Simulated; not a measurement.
# LaCo2As2, PBE: a self-consistent calculation at fixed positions

Program: an electronic-structure code (development build), plane waves with its own PAW datasets. The cell is a known structure type with other elements put in, then strained and with its atoms displaced. It was generated, and needn't be a real material.

## Input

Lengths are in Å, energies in eV and positions fractional. Keys for the starting density, mixing and convergence are left out.

```yaml
crystal:
  lattice:
    - [0.002925, 3.956942, -0.002259]
    - [3.935322, 0.002925, -0.00929]
    - [1.982733, 1.983243, -5.734424]
  atoms:
    - { symbol: La, position: [0.996804, 0.991291, 0.000909] }
    - { symbol: Co, position: [0.734322, 0.264381, 0.508069] }
    - { symbol: Co, position: [0.255326, 0.766661, 0.48853] }
    - { symbol: As, position: [0.355914, 0.392806, 0.282405] }
    - { symbol: As, position: [0.668758, 0.653977, 0.724523] }
kpoints:
  mp_grid: { grid: [5, 5, 3], shift: [0.0, 0.5, 0.5] }
magnetization:
  spin_polarized: false
scf:
  occupations: { method: fermi_dirac, width: 0.026 }
  lower_state_search: "off"
hamiltonian:
  pseudopotentials: { kind: paw }
  xc: pbe
basis:
  ecutwfc: 420
```

## Result

- Free energy: -26218.1194 eV per cell, -5243.6239 eV per atom (its zero depends on the PAW datasets)
- Energy extrapolated to zero smearing: -26218.1113 eV per cell
- Valence electrons: 75
- k-points at the start of the run: 38
- Spin: not polarised

Electrons near each atom are the smooth valence density's integral over a sphere (radii in Å: La 1.40, Co 1.39, As 1.40). The spheres may overlap, only waves up to 11 Å⁻¹ are summed, and the values aren't ionic charges.

| Atom | Electrons |
|---|---|
| La 1 | 8.21 |
| Co 2 | 16.92 |
| Co 3 | 16.97 |
| As 4 | 14.46 |
| As 5 | 14.41 |

Long-wave Fourier components of the smooth valence density, as its integral over the cell times exp(-iG·r), in electrons:

| h k l | d, Å | Re | Im |
|---|---|---|---|
| 0 0 1 | 5.729 | -27.8 | -0.27 |
| 1 0 1 | 3.741 | -10.7 | 1.72 |
| 1 0 0 | 3.739 | -8.94 | 1.04 |
| 0 1 1 | 3.727 | -6.40 | 2.44 |
| 0 1 0 | 3.716 | -9.70 | 2.58 |
| 0 0 2 | 2.864 | 9.77 | 1.29 |
| 1 1 1 | 2.792 | -2.28 | -3.13 |
| 1 -1 0 | 2.788 | -1.77 | -1.96 |
| 1 0 2 | 2.749 | 20.0 | -1.76 |
| 0 1 2 | 2.747 | 17.2 | -2.85 |
| 1 0 -1 | 2.746 | 23.8 | -0.81 |
| 0 1 -1 | 2.734 | 17.4 | -1.59 |
| 1 1 2 | 2.514 | 23.3 | -0.20 |
| 1 -1 -1 | 2.510 | 19.3 | 2.08 |

This state isn't known to be the ground state.
